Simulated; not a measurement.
# YMnO3, a composed functional: a self-consistent calculation at fixed positions

Program: an electronic-structure code (development build), plane waves with its own PAW datasets. The cell is a known structure type with other elements put in, at an estimated volume. It was generated, and needn't be a real material.

## Input

Lengths are in Å, energies in eV and positions fractional. Keys for the starting density, mixing and convergence are left out.

```yaml
crystal:
  lattice:
    - [3.669862, 0.0, 0.0]
    - [0.0, 3.669862, 0.0]
    - [0.0, 0.0, 3.669862]
  atoms:
    - { symbol: "Y", position: [0.0, 0.0, 0.0] }
    - { symbol: Mn, position: [0.5, 0.5, 0.5], spin: 4.5 }
    - { symbol: O, position: [0.0, 0.5, 0.5] }
    - { symbol: O, position: [0.5, 0.0, 0.5] }
    - { symbol: O, position: [0.5, 0.5, 0.0] }
kpoints:
  mp_grid: { grid: [3, 3, 3], shift: [0, 0, 0] }
magnetization:
  spin_polarized: true
scf:
  occupations: { method: fermi_dirac }
hamiltonian:
  pseudopotentials: { kind: paw }
  xc: { exchange: pbesol, correlation: pbesol, exx: { coeff: 0.132 } }
basis:
  ecutwfc: 420
```

## Result

The hybrid ran on the mesh above. Its free energy and density were then corrected to a 5×5×5 mesh, by adding the change that a PBEsol run showed between the two meshes.

- Free energy: -9367.3187 eV per cell, -1873.4637 eV per atom (its zero depends on the PAW datasets)
- Valence electrons: 44
- Spin: collinear
- Total spin moment of the cell: about 3.1 μB

Electrons near each atom are the smooth valence density's integral over a sphere (radii in Å: Y 1.40, Mn 1.40, O 0.95). The spheres may overlap, only waves up to 11 Å⁻¹ are summed, and the values aren't ionic charges. The spin moments are the program's own, from other spheres that don't overlap.

| Atom | Electrons | Spin moment, μB |
|---|---|---|
| Y 1 | 8.71 | 0.01 |
| Mn 2 | 16.91 | 2.82 |
| O 3 | 5.83 | 0.05 |
| O 4 | 5.84 | 0.05 |
| O 5 | 5.84 | 0.05 |

Long-wave Fourier components of the smooth valence density, as the integral over the cell of the density times exp(-iG·r), in electrons:

| h k l | d, Å | Re | Im |
|---|---|---|---|
| 0 0 1 | 3.670 | -10.1 | 0.00 |
| 0 1 0 | 3.670 | -10.1 | 0.00 |
| 1 0 0 | 3.670 | -10.1 | 0.00 |
| 0 1 1 | 2.595 | 9.65 | 0.00 |
| 0 1 -1 | 2.595 | 9.65 | 0.00 |
| 1 0 1 | 2.595 | 9.65 | 0.00 |
| 1 0 -1 | 2.595 | 9.65 | 0.00 |
| 1 1 0 | 2.595 | 9.65 | 0.00 |
| 1 -1 0 | 2.595 | 9.65 | 0.00 |
| 1 1 1 | 2.119 | 5.08 | 0.00 |
| 1 1 -1 | 2.119 | 5.08 | 0.00 |
| 1 -1 1 | 2.119 | 5.08 | 0.00 |
| 1 -1 -1 | 2.119 | 5.08 | 0.00 |
| 0 0 2 | 1.835 | 17.1 | 0.00 |

This state isn't known to be the ground state. The atoms' spin moments are those before the correction to the finer mesh.
